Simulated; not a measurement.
# Ga2N2Na2, PBE: a self-consistent calculation at fixed positions

Program: an electronic-structure code (development build), plane waves with its own PAW datasets. The cell is disordered. It was generated, and needn't be a real material.

## Input

Lengths are in Å, energies in eV and positions fractional. Keys for the starting density, mixing and convergence are left out.

```yaml
crystal:
  lattice:
    - [5.577582, 0.660142, -0.518719]
    - [-0.545828, 4.856642, -0.612481]
    - [0.349946, -0.313354, 4.82367]
  atoms:
    - { symbol: Ga, position: [0.090219, 0.63177, 0.191942] }
    - { symbol: Ga, position: [0.005738, 0.955088, 0.795135] }
    - { symbol: "N", position: [0.719535, 0.432091, 0.008366] }
    - { symbol: "N", position: [0.945543, 0.101723, 0.349174] }
    - { symbol: Na, position: [0.340764, 0.377825, 0.644867] }
    - { symbol: Na, position: [0.526977, 0.949645, 0.072844] }
kpoints:
  mp_grid: { grid: [3, 4, 4], shift: [0.0, 0.0, 0.0] }
magnetization:
  spin_polarized: false
scf:
  occupations: { method: fermi_dirac }
  lower_state_search: "off"
hamiltonian:
  pseudopotentials: { kind: paw }
  xc: pbe
basis:
  ecutwfc: 420
```

## Result

- Free energy: -11301.1287 eV per cell, -1883.5215 eV per atom (its zero depends on the PAW datasets)
- Energy extrapolated to zero smearing: -11301.0555 eV per cell
- Valence electrons: 54
- k-points at the start of the run: 26
- Spin: not polarised

Electrons near each atom are the smooth valence density's integral over a sphere (radii in Å: Ga 1.40, N 1.02, Na 1.40). The spheres may overlap, only waves up to 11 Å⁻¹ are summed, and the values aren't ionic charges.

| Atom | Electrons |
|---|---|
| Ga 1 | 11.72 |
| Ga 2 | 11.64 |
| N 3 | 4.30 |
| N 4 | 4.32 |
| Na 5 | 8.22 |
| Na 6 | 8.25 |

Long-wave Fourier components of the smooth valence density, as its integral over the cell times exp(-iG·r), in electrons:

| h k l | d, Å | Re | Im |
|---|---|---|---|
| 1 0 0 | 5.638 | 12.4 | -5.83 |
| 0 1 0 | 4.830 | 4.28 | 3.72 |
| 0 0 1 | 4.752 | 11.0 | -0.92 |
| 0 1 -1 | 3.776 | -3.09 | 2.21 |
| 1 1 0 | 3.690 | 5.60 | 13.9 |
| 1 0 -1 | 3.679 | -3.02 | 6.90 |
| 1 -1 0 | 3.646 | 1.68 | -1.23 |
| 1 0 1 | 3.590 | 0.71 | 4.62 |
| 1 1 -1 | 3.180 | -2.88 | -12.5 |
| 0 1 1 | 3.098 | 11.0 | 13.2 |
| 1 -1 1 | 3.096 | -9.01 | 18.0 |
| 2 0 0 | 2.819 | 15.1 | -4.21 |
| 1 -1 -1 | 2.725 | -14.0 | -25.7 |
| 1 1 1 | 2.706 | -3.32 | 5.82 |

This state isn't known to be the ground state.
